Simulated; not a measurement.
# Co2B2Er, a composed functional: a self-consistent calculation at fixed positions

Program: an electronic-structure code (development build), plane waves with its own PAW datasets. The cell is a crystal's, with a point defect. It was generated, and needn't be a real material.

## Input

Lengths are in Å, energies in eV and positions fractional. Keys for the starting density, mixing and convergence are left out.

```yaml
crystal:
  lattice:
    - [0.020154, 3.502537, -0.072551]
    - [3.370674, 0.020154, 0.0218]
    - [1.667246, 1.855089, -4.548709]
  atoms:
    - { symbol: Co, position: [0.404069, 0.366166, 0.238636] }
    - { symbol: B, position: [0.620489, 0.609722, 0.766194] }
    - { symbol: Er, position: [0.018212, 0.958434, 0.058271] }
    - { symbol: B, position: [0.775816, 0.242694, 0.50678] }
    - { symbol: Co, position: [0.22304, 0.754497, 0.52053] }
kpoints:
  mp_grid: { grid: [6, 6, 4], shift: [0.5, 0.5, 0.5] }
magnetization:
  spin_polarized: false
scf:
  occupations: { method: fermi_dirac }
  lower_state_search: standard
hamiltonian:
  pseudopotentials: { kind: paw }
  xc: { exchange: r2scan, correlation: pbe }
basis:
  ecutwfc: 500
```

## Result

- Free energy: -22668.7231 eV per cell, -4533.7446 eV per atom (its zero depends on the PAW datasets)
- Energy extrapolated to zero smearing: -22668.5364 eV per cell
- Valence electrons: 62
- k-points at the start of the run: 72
- Spin: not polarised

Electrons near each atom are the smooth valence density's integral over a sphere (radii in Å: Co 1.39, B 1.15, Er 1.40). The spheres may overlap, only waves up to 11 Å⁻¹ are summed, and the values aren't ionic charges.

| Atom | Electrons |
|---|---|
| Co 1 | 17.84 |
| B 2 | 2.96 |
| Er 3 | 20.46 |
| B 4 | 2.87 |
| Co 5 | 17.61 |

Long-wave Fourier components of the smooth valence density, as its integral over the cell times exp(-iG·r), in electrons:

| h k l | d, Å | Re | Im |
|---|---|---|---|
| 0 0 1 | 4.520 | 1.28 | -17.1 |
| 1 0 1 | 3.311 | 3.30 | 13.9 |
| 1 0 0 | 3.219 | 5.65 | -19.5 |
| 0 1 0 | 3.172 | 5.09 | 6.66 |
| 0 1 1 | 3.145 | 1.48 | -6.01 |
| 1 1 1 | 2.443 | 12.1 | -3.29 |
| 1 -1 0 | 2.413 | 11.3 | -9.20 |
| 1 0 2 | 2.332 | 15.5 | -12.3 |
| 0 1 -1 | 2.261 | 18.2 | -9.95 |
| 0 0 2 | 2.260 | 8.29 | -11.8 |
| 1 0 -1 | 2.238 | 13.6 | 3.72 |
| 0 1 2 | 2.232 | 19.4 | 12.3 |
| 1 1 2 | 2.167 | 20.3 | -17.0 |
| 1 -1 1 | 2.163 | 17.4 | -16.3 |

This state isn't known to be the ground state.
